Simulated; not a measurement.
# K2Sb2Ta2, PBE: a self-consistent calculation at fixed positions

Program: an electronic-structure code (development build), plane waves with its own PAW datasets. The cell is a known structure type with other elements put in, then strained and with its atoms displaced. It was generated, and needn't be a real material.

## Input

Lengths are in Å, energies in eV and positions fractional. Keys for the starting density, mixing and convergence are left out.

```yaml
crystal:
  lattice:
    - [4.756478, 0.026912, -0.024579]
    - [0.026912, 4.594784, 0.120896]
    - [-0.043121, 0.212097, 8.046334]
  atoms:
    - { symbol: K, position: [0.010008, 0.502543, 0.654263] }
    - { symbol: K, position: [0.494989, 0.022628, 0.340807] }
    - { symbol: Sb, position: [0.998892, 0.501343, 0.210749] }
    - { symbol: Sb, position: [0.489544, 0.998793, 0.818467] }
    - { symbol: Ta, position: [0.004341, 0.01294, 0.000781] }
    - { symbol: Ta, position: [0.532391, 0.469744, 0.009643] }
kpoints:
  mp_grid: { grid: [4, 4, 3], shift: [0.0, 0.5, 0.0] }
magnetization:
  spin_polarized: false
scf:
  occupations: { method: fermi_dirac }
  lower_state_search: "off"
hamiltonian:
  pseudopotentials: { kind: paw }
  xc: pbe
basis:
  ecutwfc: 420
```

## Result

- Free energy: -35908.2269 eV per cell, -5984.7045 eV per atom (its zero depends on the PAW datasets)
- Energy extrapolated to zero smearing: -35908.1365 eV per cell
- Valence electrons: 74
- k-points at the start of the run: 24
- Spin: not polarised

Electrons near each atom are the smooth valence density's integral over a sphere (radii in Å: K 1.40, Sb 1.40, Ta 1.40). The spheres may overlap, only waves up to 11 Å⁻¹ are summed, and the values aren't ionic charges.

| Atom | Electrons |
|---|---|
| K 1 | 7.88 |
| K 2 | 7.90 |
| Sb 3 | 13.32 |
| Sb 4 | 13.38 |
| Ta 5 | 11.07 |
| Ta 6 | 11.09 |

Long-wave Fourier components of the smooth valence density, as its integral over the cell times exp(-iG·r), in electrons:

| h k l | d, Å | Re | Im |
|---|---|---|---|
| 0 0 1 | 8.038 | 23.6 | -1.76 |
| 1 0 0 | 4.756 | 0.24 | 0.37 |
| 0 1 0 | 4.590 | 0.05 | -3.28 |
| 1 0 -1 | 4.113 | -2.87 | 11.4 |
| 0 1 1 | 4.079 | 1.32 | 8.83 |
| 1 0 1 | 4.074 | -0.87 | -8.13 |
| 0 0 2 | 4.019 | -4.59 | 1.87 |
| 0 1 -1 | 3.898 | 3.10 | -12.3 |
| 1 1 0 | 3.322 | -15.8 | -0.56 |
| 1 -1 0 | 3.283 | -16.2 | -3.78 |
| 0 1 2 | 3.106 | 2.53 | 19.7 |
| 1 1 1 | 3.104 | 14.0 | -1.45 |
| 1 -1 -1 | 3.089 | 13.4 | -2.33 |
| 1 0 -2 | 3.086 | -2.12 | 21.6 |

This state isn't known to be the ground state.
